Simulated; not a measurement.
# Br2Sr3O5Co2, r2SCAN: a self-consistent calculation at fixed positions

Program: an electronic-structure code (development build), plane waves with its own PAW datasets. The cell is a known structure type with other elements put in, then strained and with its atoms displaced. It was generated, and needn't be a real material.

## Input

Lengths are in Å, energies in eV and positions fractional. Keys for the starting density, mixing and convergence are left out.

```yaml
crystal:
  lattice:
    - [-0.064667, 4.011034, 0.034926]
    - [3.933879, -0.064667, 0.036668]
    - [1.822099, 1.866021, -12.427943]
  atoms:
    - { symbol: Br, position: [0.25309, 0.338297, 0.416619] }
    - { symbol: Br, position: [0.627016, 0.730161, 0.580885] }
    - { symbol: Sr, position: [0.143213, 0.131304, 0.68512] }
    - { symbol: Sr, position: [0.87561, 0.811365, 0.319867] }
    - { symbol: Sr, position: [0.998747, 0.976843, 0.005861] }
    - { symbol: O, position: [0.476977, 0.519016, 0.015672] }
    - { symbol: O, position: [0.093767, 0.614192, 0.83166] }
    - { symbol: O, position: [0.597958, 0.091708, 0.83369] }
    - { symbol: O, position: [0.93187, 0.404302, 0.165582] }
    - { symbol: O, position: [0.422371, 0.860555, 0.168768] }
    - { symbol: Co, position: [0.396284, 0.390983, 0.173436] }
    - { symbol: Co, position: [0.600139, 0.542704, 0.865517] }
kpoints:
  mp_grid: { grid: [5, 5, 2], shift: [0.0, 0.0, 0.5] }
magnetization:
  spin_polarized: false
scf:
  occupations: { method: fermi_dirac }
  lower_state_search: "off"
hamiltonian:
  pseudopotentials: { kind: paw }
  xc: r2scan
basis:
  ecutwfc: 500
```

## Result

- Free energy: -29366.3044 eV per cell, -2447.1920 eV per atom (its zero depends on the PAW datasets)
- Energy extrapolated to zero smearing: -29366.1543 eV per cell
- Valence electrons: 108
- k-points at the start of the run: 25
- Spin: not polarised

Electrons near each atom are the smooth valence density's integral over a sphere (radii in Å: Br 1.40, Sr 1.40, O 0.95, Co 1.39). The spheres may overlap, only waves up to 11 Å⁻¹ are summed, and the values aren't ionic charges.

| Atom | Electrons |
|---|---|
| Br 1 | 6.25 |
| Br 2 | 6.23 |
| Sr 3 | 8.05 |
| Sr 4 | 8.09 |
| Sr 5 | 7.97 |
| O 6 | 5.63 |
| O 7 | 5.60 |
| O 8 | 5.63 |
| O 9 | 5.64 |
| O 10 | 5.65 |
| Co 11 | 17.06 |
| Co 12 | 16.95 |

Long-wave Fourier components of the smooth valence density, as its integral over the cell times exp(-iG·r), in electrons:

| h k l | d, Å | Re | Im |
|---|---|---|---|
| 0 0 1 | 12.461 | 26.6 | -3.20 |
| 0 0 2 | 6.230 | -13.5 | 1.36 |
| 0 0 3 | 4.154 | -23.7 | 7.07 |
| 1 0 0 | 3.969 | -16.0 | -2.82 |
| 1 0 1 | 3.947 | -21.4 | 1.73 |
| 0 1 0 | 3.895 | -20.1 | -0.19 |
| 0 1 1 | 3.873 | -18.1 | 2.92 |
| 1 0 -1 | 3.636 | -2.78 | 1.88 |
| 1 0 2 | 3.586 | -13.8 | 4.43 |
| 0 1 -1 | 3.580 | -8.60 | -3.89 |
| 0 1 2 | 3.528 | -7.69 | -0.21 |
| 1 0 -2 | 3.151 | 16.7 | 2.41 |
| 0 1 -2 | 3.115 | 13.5 | 8.90 |
| 0 0 4 | 3.115 | -20.7 | 6.34 |

This state isn't known to be the ground state.
